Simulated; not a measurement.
# KYbS2, PBE: a self-consistent calculation at fixed positions

Program: an electronic-structure code (development build), plane waves with its own PAW datasets. The cell is strained, with displaced atoms. It was generated, and needn't be a real material.

## Input

Lengths are in Å, energies in eV and positions fractional. Keys for the starting density, mixing and convergence are left out.

```yaml
crystal:
  lattice:
    - [3.936315, 0.000894, 0.001959]
    - [-1.967383, 3.413045, -0.001533]
    - [0.003079, -2.276832, 7.232755]
  atoms:
    - { symbol: K, position: [0.94175, 0.941061, 0.009934] }
    - { symbol: Yb, position: [0.469879, 0.012897, 0.512031], spin: 1, spin_axis: [1.0, 0.0, 0.0] }
    - { symbol: S, position: [0.167431, 0.460263, 0.703511] }
    - { symbol: S, position: [0.768841, 0.604747, 0.293916] }
kpoints:
  mp_grid: { grid: [5, 6, 3], shift: [0.5, 0.0, 0.5] }
magnetization:
  noncollinear: true
  spin_orbit: false
  spin_spiral: { q: [-0.185, -0.251, -0.254] }
scf:
  occupations: { method: fermi_dirac }
hamiltonian:
  pseudopotentials: { kind: paw }
  xc: pbe
basis:
  ecutwfc: 420
```

## Result

- Free energy: -17143.0519 eV per cell, -4285.7630 eV per atom (its zero depends on the PAW datasets)
- Energy extrapolated to zero smearing: -17142.9589 eV per cell
- Valence electrons: 45
- k-points at the start of the run: 46
- Spin: spinor wavefunctions

Electrons near each atom are the smooth valence density's integral over a sphere (radii in Å: K 1.40, Yb 1.40, S 1.32). The spheres may overlap, only waves up to 11 Å⁻¹ are summed, and the values aren't ionic charges. The spin moments are the program's own, under a smooth weight round each atom that overlaps its neighbours', so an atom can show some of a neighbour's spin and they needn't add up to the total. Each is in the spiral's frame at its atom.

| Atom | Electrons | Spin moment (x, y, z), μB |
|---|---|---|
| K 1 | 7.91 | 0.00, 0.00, 0.00 |
| Yb 2 | 22.04 | 0.46, 0.00, 0.00 |
| S 3 | 5.42 | 0.01, 0.02, 0.00 |
| S 4 | 5.38 | 0.01, -0.02, 0.00 |

Long-wave Fourier components of the smooth valence density, as its integral over the cell times exp(-iG·r), in electrons:

| h k l | d, Å | Re | Im |
|---|---|---|---|
| 0 0 1 | 7.232 | -17.1 | 1.13 |
| 0 0 2 | 3.616 | 17.6 | -3.55 |
| 0 1 -1 | 3.372 | -13.4 | 2.67 |
| 1 0 0 | 3.370 | -9.86 | -0.87 |
| 1 -1 0 | 3.368 | -10.4 | -4.31 |
| 0 1 0 | 3.256 | 16.7 | 1.71 |
| 1 -1 1 | 3.253 | 16.7 | 0.50 |
| 1 0 -1 | 3.253 | 15.4 | 5.56 |
| 0 1 -2 | 2.889 | 25.2 | 2.32 |
| 1 0 1 | 2.888 | 24.6 | 4.14 |
| 1 -1 -1 | 2.885 | 24.1 | 7.47 |
| 0 1 1 | 2.683 | -7.91 | 3.18 |
| 1 -1 2 | 2.682 | -9.00 | -1.63 |
| 1 0 -2 | 2.681 | -9.32 | -2.77 |

This state isn't known to be the ground state.
